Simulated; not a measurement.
# Mg2In2, a composed functional: a self-consistent calculation at fixed positions

Program: an electronic-structure code (development build), plane waves with its own PAW datasets. The cell is a known structure type with other elements put in, at an estimated volume, with no exact symmetry. It was generated, and needn't be a real material.

## Input

Lengths are in Å, energies in eV and positions fractional. Keys for the starting density, mixing and convergence are left out.

```yaml
crystal:
  lattice:
    - [4.4944291, -0.00919925, 0.13276307]
    - [-0.00919925, 4.71640846, 0.07247635]
    - [0.12731325, 0.06950091, 4.35599706]
  atoms:
    - { symbol: Mg, position: [0.894194, 0.500677, 0.467051] }
    - { symbol: Mg, position: [0.585585, 0.992962, 0.523078] }
    - { symbol: In, position: [0.015109, 0.994082, 0.075045] }
    - { symbol: In, position: [0.602285, 0.423294, 0.014096] }
kpoints:
  mp_grid: { grid: [3, 2, 3], shift: [0, 0, 0] }
magnetization:
  spin_polarized: false
scf:
  occupations: { method: gaussian, width: 0.0484 }
hamiltonian:
  pseudopotentials: { kind: paw }
  xc: { preset: r2scan0, exx: 0.3 }
basis:
  ecutwfc: 500
```

## Result

The hybrid ran on the mesh above. Its free energy and density were then corrected to a 4×4×4 mesh, by adding the change that an r2SCAN run showed between the two meshes.

- Free energy: -15074.2538 eV per cell, -3768.5635 eV per atom (its zero depends on the PAW datasets)
- Valence electrons: 46
- k-points at the start of the run: 10
- Spin: not polarised

Electrons near each atom are the smooth valence density's integral over a sphere (radii in Å: Mg 1.40, In 1.40). The spheres may overlap, only waves up to 11 Å⁻¹ are summed, and the values aren't ionic charges.

| Atom | Electrons |
|---|---|
| Mg 1 | 9.13 |
| Mg 2 | 8.96 |
| In 3 | 11.53 |
| In 4 | 11.64 |

Long-wave Fourier components of the smooth valence density, as the integral over the cell of the density times exp(-iG·r), in electrons:

| h k l | d, Å | Re | Im |
|---|---|---|---|
| 0 1 0 | 4.715 | 1.12 | -3.95 |
| 1 0 0 | 4.489 | 1.32 | 14.4 |
| 0 0 1 | 4.349 | 2.39 | -5.83 |
| 1 -1 0 | 3.260 | -0.25 | -8.98 |
| 0 1 1 | 3.248 | -0.24 | -4.27 |
| 1 1 0 | 3.242 | 3.97 | -2.80 |
| 1 0 1 | 3.219 | 1.80 | -9.20 |
| 0 1 -1 | 3.147 | 0.19 | -3.25 |
| 1 0 -1 | 3.035 | 0.77 | 0.89 |
| 1 1 1 | 2.683 | 22.0 | -4.00 |
| 1 -1 1 | 2.635 | 16.9 | -9.25 |
| 1 -1 -1 | 2.583 | 21.2 | -3.25 |
| 1 1 -1 | 2.523 | 24.0 | 2.68 |
| 0 2 0 | 2.357 | 21.7 | 5.75 |

This state isn't known to be the ground state.
